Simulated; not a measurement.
# Te6Pr2, PBE: a self-consistent calculation at fixed positions

Program: an electronic-structure code (development build), plane waves with its own PAW datasets. The cell is strained, with displaced atoms. It was generated, and needn't be a real material.

## Input

Lengths are in Å, energies in eV and positions fractional. Keys for the starting density, mixing and convergence are left out.

```yaml
crystal:
  lattice:
    - [4.393468, -0.001608, -0.006216]
    - [2.201513, -12.961502, -0.041257]
    - [0.006221, -0.012852, -4.361229]
  atoms:
    - { symbol: Te, position: [0.201266, 0.399766, 0.726482] }
    - { symbol: Te, position: [0.635482, 0.587945, 0.268436] }
    - { symbol: Te, position: [0.978634, 0.86135, 0.234366] }
    - { symbol: Te, position: [0.83685, 0.138582, 0.751151] }
    - { symbol: Pr, position: [0.092916, 0.66178, 0.758759] }
    - { symbol: Pr, position: [0.733968, 0.334737, 0.240904] }
    - { symbol: Te, position: [0.315143, 0.133696, 0.260702] }
    - { symbol: Te, position: [0.479494, 0.858667, 0.74656] }
kpoints:
  mp_grid: { grid: [4, 2, 4], shift: [0.0, 0.0, 0.0] }
magnetization:
  spin_polarized: false
scf:
  occupations: { method: fermi_dirac }
  lower_state_search: "off"
hamiltonian:
  pseudopotentials: { kind: paw }
  xc: pbe
basis:
  ecutwfc: 420
```

## Result

- Free energy: -55755.6425 eV per cell, -6969.4553 eV per atom (its zero depends on the PAW datasets)
- Energy extrapolated to zero smearing: -55755.1492 eV per cell
- Valence electrons: 122
- k-points at the start of the run: 20
- Spin: not polarised

Electrons near each atom are the smooth valence density's integral over a sphere (radii in Å: Te 1.40, Pr 1.40). The spheres may overlap, only waves up to 11 Å⁻¹ are summed, and the values aren't ionic charges.

| Atom | Electrons |
|---|---|
| Te 1 | 14.19 |
| Te 2 | 14.18 |
| Te 3 | 14.03 |
| Te 4 | 14.04 |
| Pr 5 | 10.36 |
| Pr 6 | 10.37 |
| Te 7 | 14.03 |
| Te 8 | 14.03 |

Long-wave Fourier components of the smooth valence density, as its integral over the cell times exp(-iG·r), in electrons:

| h k l | d, Å | Re | Im |
|---|---|---|---|
| 0 1 0 | 12.960 | 1.59 | -0.65 |
| 0 2 0 | 6.480 | -8.27 | 0.40 |
| 0 0 1 | 4.361 | -2.07 | 0.03 |
| 1 1 0 | 4.332 | 0.57 | -2.01 |
| 1 0 0 | 4.331 | 3.15 | 0.54 |
| 0 3 0 | 4.320 | -19.7 | -0.38 |
| 0 1 1 | 4.141 | 1.80 | 1.53 |
| 0 1 -1 | 4.126 | 2.64 | 1.46 |
| 1 2 0 | 3.917 | 2.02 | 0.74 |
| 1 -1 0 | 3.915 | 2.91 | 0.47 |
| 0 2 1 | 3.628 | -9.14 | -1.26 |
| 0 2 -1 | 3.608 | 6.14 | 3.36 |
| 1 3 0 | 3.353 | -13.7 | -8.57 |
| 1 -2 0 | 3.350 | -11.1 | -4.03 |

This state isn't known to be the ground state.
